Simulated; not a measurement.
# C2B4Y4, a composed functional: a self-consistent calculation at fixed positions

Program: an electronic-structure code (development build), plane waves with its own PAW datasets. The cell is a slab in vacuum. It was generated, and needn't be a real material.

## Input

Lengths are in Å, energies in eV and positions fractional. Keys for the starting density, mixing and convergence are left out.

```yaml
crystal:
  lattice:
    - [4.776216, 0.0, 0.0]
    - [-0.170466, -9.69942, 0.0]
    - [0.0, 0.0, 20.48970503]
  atoms:
    - { symbol: C, position: [0.020315, 0.315468, 0.47402117] }
    - { symbol: C, position: [0.51146, 0.862399, 0.46361167] }
    - { symbol: B, position: [0.254874, 0.195501, 0.50839459] }
    - { symbol: B, position: [0.519685, 0.180726, 0.58515752] }
    - { symbol: B, position: [0.78008, 0.191599, 0.50945854] }
    - { symbol: B, position: [0.528461, 0.050846, 0.47420564] }
    - { symbol: "Y", position: [0.001164, 0.651257, 0.51577627] }
    - { symbol: "Y", position: [0.485896, 0.526011, 0.41484248] }
    - { symbol: "Y", position: [0.524485, 0.437156, 0.57363845] }
    - { symbol: "Y", position: [0.038242, 0.004761, 0.560195] }
kpoints:
  mp_grid: { grid: [4, 2, 1], shift: [0.0, 0.0, 0.0] }
magnetization:
  spin_polarized: false
scf:
  occupations: { method: fermi_dirac }
  lower_state_search: "off"
hamiltonian:
  pseudopotentials: { kind: paw }
  xc: { exchange: { rpw86: 0.71, pbe: 0.29 }, correlation: pbesol }
efield:
  axis: 3
  dipole_correction: true
basis:
  ecutwfc: 420
```

## Result

- Free energy: -16661.1855 eV per cell, -1666.1186 eV per atom (its zero depends on the PAW datasets)
- Energy extrapolated to zero smearing: -16661.0148 eV per cell
- Valence electrons: 64
- k-points at the start of the run: 6
- Spin: not polarised

Electrons near each atom are the smooth valence density's integral over a sphere (radii in Å: C 1.06, B 1.15, Y 1.40). The spheres may overlap, only waves up to 11 Å⁻¹ are summed, and the values aren't ionic charges.

| Atom | Electrons |
|---|---|
| C 1 | 3.43 |
| C 2 | 3.21 |
| B 3 | 2.74 |
| B 4 | 2.49 |
| B 5 | 2.75 |
| B 6 | 2.51 |
| Y 7 | 8.78 |
| Y 8 | 8.72 |
| Y 9 | 8.83 |
| Y 10 | 8.88 |

Long-wave Fourier components of the smooth valence density, as its integral over the cell times exp(-iG·r), in electrons:

| h k l | d, Å | Re | Im |
|---|---|---|---|
| 0 0 1 | 20.490 | -58.8 | 4.16 |
| 0 0 2 | 10.245 | 45.0 | -7.34 |
| 0 1 0 | 9.699 | -7.97 | -3.69 |
| 0 1 1 | 8.767 | 9.91 | 6.86 |
| 0 1 -1 | 8.767 | 3.09 | -0.63 |
| 0 1 2 | 7.043 | -8.31 | -7.67 |
| 0 1 -2 | 7.043 | 2.71 | 4.41 |
| 0 0 3 | 6.830 | -27.6 | 8.96 |
| 0 1 3 | 5.584 | 4.14 | 5.99 |
| 0 1 -3 | 5.584 | -7.16 | -6.36 |
| 0 0 4 | 5.122 | 11.4 | -8.98 |
| 0 2 0 | 4.850 | 12.1 | -5.30 |
| 1 0 0 | 4.776 | -4.03 | -0.95 |
| 0 2 1 | 4.719 | -10.8 | 5.49 |

This state isn't known to be the ground state.
